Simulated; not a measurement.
# Se4Na6Au2, r2SCAN: a self-consistent calculation at fixed positions

Program: an electronic-structure code (development build), plane waves with its own PAW datasets. The cell is a known structure type with other elements put in, at an estimated volume. It was generated, and needn't be a real material.

## Input

Lengths are in Å, energies in eV and positions fractional. Keys for the starting density, mixing and convergence are left out.

```yaml
crystal:
  lattice:
    - [3.901484, 2.252522, 5.68853]
    - [-3.901484, 2.252522, 5.68853]
    - [0.0, -4.505044, 5.68853]
  atoms:
    - { symbol: Se, position: [0.138, 0.138, 0.138] }
    - { symbol: Se, position: [0.362, 0.362, 0.362] }
    - { symbol: Se, position: [0.862, 0.862, 0.862] }
    - { symbol: Se, position: [0.638, 0.638, 0.638] }
    - { symbol: Na, position: [0.97, 0.53, 0.25] }
    - { symbol: Na, position: [0.25, 0.97, 0.53] }
    - { symbol: Na, position: [0.53, 0.25, 0.97] }
    - { symbol: Na, position: [0.03, 0.47, 0.75] }
    - { symbol: Na, position: [0.75, 0.03, 0.47] }
    - { symbol: Na, position: [0.47, 0.75, 0.03] }
    - { symbol: Au, position: [0.0, 0.0, 0.0] }
    - { symbol: Au, position: [0.5, 0.5, 0.5] }
kpoints:
  mp_grid: { grid: [3, 3, 3], shift: [0.5, 0.5, 0.5] }
magnetization:
  spin_polarized: false
scf:
  occupations: { method: fermi_dirac }
  lower_state_search: "off"
hamiltonian:
  pseudopotentials: { kind: paw }
  xc: r2scan
basis:
  ecutwfc: 500
```

## Result

- Free energy: -57183.4454 eV per cell, -4765.2871 eV per atom (its zero depends on the PAW datasets)
- Energy extrapolated to zero smearing: -57183.4454 eV per cell
- Valence electrons: 156
- k-points at the start of the run: 6
- Spin: not polarised

Electrons near each atom are the smooth valence density's integral over a sphere (radii in Å: Se 1.40, Na 1.40, Au 1.40). The spheres may overlap, only waves up to 11 Å⁻¹ are summed, and the values aren't ionic charges.

| Atom | Electrons |
|---|---|
| Se 1 | 15.21 |
| Se 2 | 15.21 |
| Se 3 | 15.21 |
| Se 4 | 15.21 |
| Na 5 | 8.25 |
| Na 6 | 8.25 |
| Na 7 | 8.25 |
| Na 8 | 8.25 |
| Na 9 | 8.25 |
| Na 10 | 8.25 |
| Au 11 | 18.02 |
| Au 12 | 18.02 |

Long-wave Fourier components of the smooth valence density, as the integral over the cell of the density times exp(-iG·r), in electrons:

| h k l | d, Å | Re | Im |
|---|---|---|---|
| 0 1 1 | 5.298 | 13.2 | 0.00 |
| 1 1 0 | 5.298 | 13.2 | 0.00 |
| 1 0 1 | 5.298 | 13.2 | 0.00 |
| 0 1 -1 | 3.901 | 59.8 | 0.00 |
| 1 -1 0 | 3.901 | 59.8 | 0.00 |
| 1 0 -1 | 3.901 | 59.8 | 0.00 |
| 1 2 1 | 3.608 | -10.5 | 0.00 |
| 1 1 2 | 3.608 | -10.5 | 0.00 |
| 2 1 1 | 3.608 | -10.5 | 0.00 |
| 0 2 1 | 3.217 | -31.9 | 0.00 |
| 0 1 2 | 3.217 | 31.9 | 0.00 |
| 1 2 0 | 3.217 | 31.9 | 0.00 |
| 1 0 2 | 3.217 | -31.9 | 0.00 |
| 2 0 1 | 3.217 | 31.9 | 0.00 |

This state isn't known to be the ground state.
